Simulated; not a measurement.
# Se8Ag8As8, r2SCAN: a self-consistent calculation at fixed positions

Program: an electronic-structure code (development build), plane waves with its own PAW datasets. The cell is disordered. It was generated, and needn't be a real material.

## Input

Lengths are in Å, energies in eV and positions fractional. Keys for the starting density, mixing and convergence are left out.

```yaml
crystal:
  lattice:
    - [7.248958, -0.813954, -1.478182]
    - [-0.073518, 9.545501, -0.554477]
    - [0.106313, 1.701606, 7.936189]
  atoms:
    - { symbol: Se, position: [0.53692, 0.305012, 0.084338] }
    - { symbol: Se, position: [0.398758, 0.571043, 0.921719] }
    - { symbol: Se, position: [0.09181, 0.615174, 0.406989] }
    - { symbol: Se, position: [0.465106, 0.170267, 0.394507] }
    - { symbol: Se, position: [0.992718, 0.914298, 0.175117] }
    - { symbol: Se, position: [0.668505, 0.786678, 0.005627] }
    - { symbol: Se, position: [0.175879, 0.311121, 0.447504] }
    - { symbol: Se, position: [0.210314, 0.145891, 0.985124] }
    - { symbol: Ag, position: [0.341293, 0.786224, 0.196462] }
    - { symbol: Ag, position: [0.061744, 0.408202, 0.77133] }
    - { symbol: Ag, position: [0.411567, 0.94384, 0.7315] }
    - { symbol: Ag, position: [0.494759, 0.271156, 0.724937] }
    - { symbol: Ag, position: [0.836275, 0.094868, 0.789266] }
    - { symbol: Ag, position: [0.473872, 0.675842, 0.580113] }
    - { symbol: Ag, position: [0.924033, 0.238637, 0.137994] }
    - { symbol: Ag, position: [0.017673, 0.818154, 0.776974] }
    - { symbol: As, position: [0.765281, 0.528191, 0.205286] }
    - { symbol: As, position: [0.073106, 0.56608, 0.057553] }
    - { symbol: As, position: [0.907638, 0.026411, 0.468387] }
    - { symbol: As, position: [0.409565, 0.483987, 0.265057] }
    - { symbol: As, position: [0.811061, 0.309658, 0.474379] }
    - { symbol: As, position: [0.61978, 0.026299, 0.192643] }
    - { symbol: As, position: [0.742728, 0.763096, 0.357989] }
    - { symbol: As, position: [0.732565, 0.509795, 0.858421] }
kpoints:
  mp_grid: { grid: [3, 2, 3], shift: [0.0, 0.0, 0.0] }
magnetization:
  spin_polarized: false
scf:
  occupations: { method: fermi_dirac }
  lower_state_search: "off"
hamiltonian:
  pseudopotentials: { kind: paw }
  xc: r2scan
basis:
  ecutwfc: 500
```

## Result

- Free energy: -143561.0798 eV per cell, -5981.7117 eV per atom (its zero depends on the PAW datasets)
- Energy extrapolated to zero smearing: -143560.9153 eV per cell
- Valence electrons: 400
- k-points at the start of the run: 10
- Spin: not polarised

Electrons near each atom are the smooth valence density's integral over a sphere (radii in Å: Se 1.40, Ag 1.40, As 1.40). The spheres may overlap, only waves up to 11 Å⁻¹ are summed, and the values aren't ionic charges.

| Atom | Electrons |
|---|---|
| Se 1 | 14.91 |
| Se 2 | 14.91 |
| Se 3 | 14.82 |
| Se 4 | 14.85 |
| Se 5 | 14.79 |
| Se 6 | 14.85 |
| Se 7 | 14.86 |
| Se 8 | 14.80 |
| Ag 9 | 17.89 |
| Ag 10 | 17.85 |
| Ag 11 | 17.82 |
| Ag 12 | 17.86 |
| Ag 13 | 17.86 |
| Ag 14 | 17.86 |
| Ag 15 | 17.87 |
| Ag 16 | 17.80 |
| As 17 | 13.91 |
| As 18 | 13.81 |
| As 19 | 13.72 |
| As 20 | 13.77 |
| As 21 | 13.76 |
| As 22 | 13.77 |
| As 23 | 13.78 |
| As 24 | 13.77 |

Long-wave Fourier components of the smooth valence density, as its integral over the cell times exp(-iG·r), in electrons:

| h k l | d, Å | Re | Im |
|---|---|---|---|
| 0 1 0 | 9.422 | -15.1 | -10.2 |
| 0 0 1 | 7.874 | 24.0 | -19.8 |
| 1 0 0 | 7.264 | -4.78 | 13.7 |
| 0 1 1 | 6.487 | 3.28 | 14.5 |
| 1 -1 0 | 5.978 | -0.25 | 21.1 |
| 1 0 -1 | 5.936 | -9.07 | 5.05 |
| 0 1 -1 | 5.678 | -14.5 | 1.94 |
| 1 1 0 | 5.551 | 12.1 | 11.7 |
| 1 -1 -1 | 5.441 | 4.78 | -9.49 |
| 1 0 1 | 4.892 | 11.1 | 3.22 |
| 0 2 0 | 4.711 | -20.3 | -4.39 |
| 1 1 -1 | 4.688 | -3.28 | -11.7 |
| 1 1 1 | 4.400 | 13.1 | -11.4 |
| 0 2 1 | 4.306 | 10.2 | 10.7 |

This state isn't known to be the ground state.
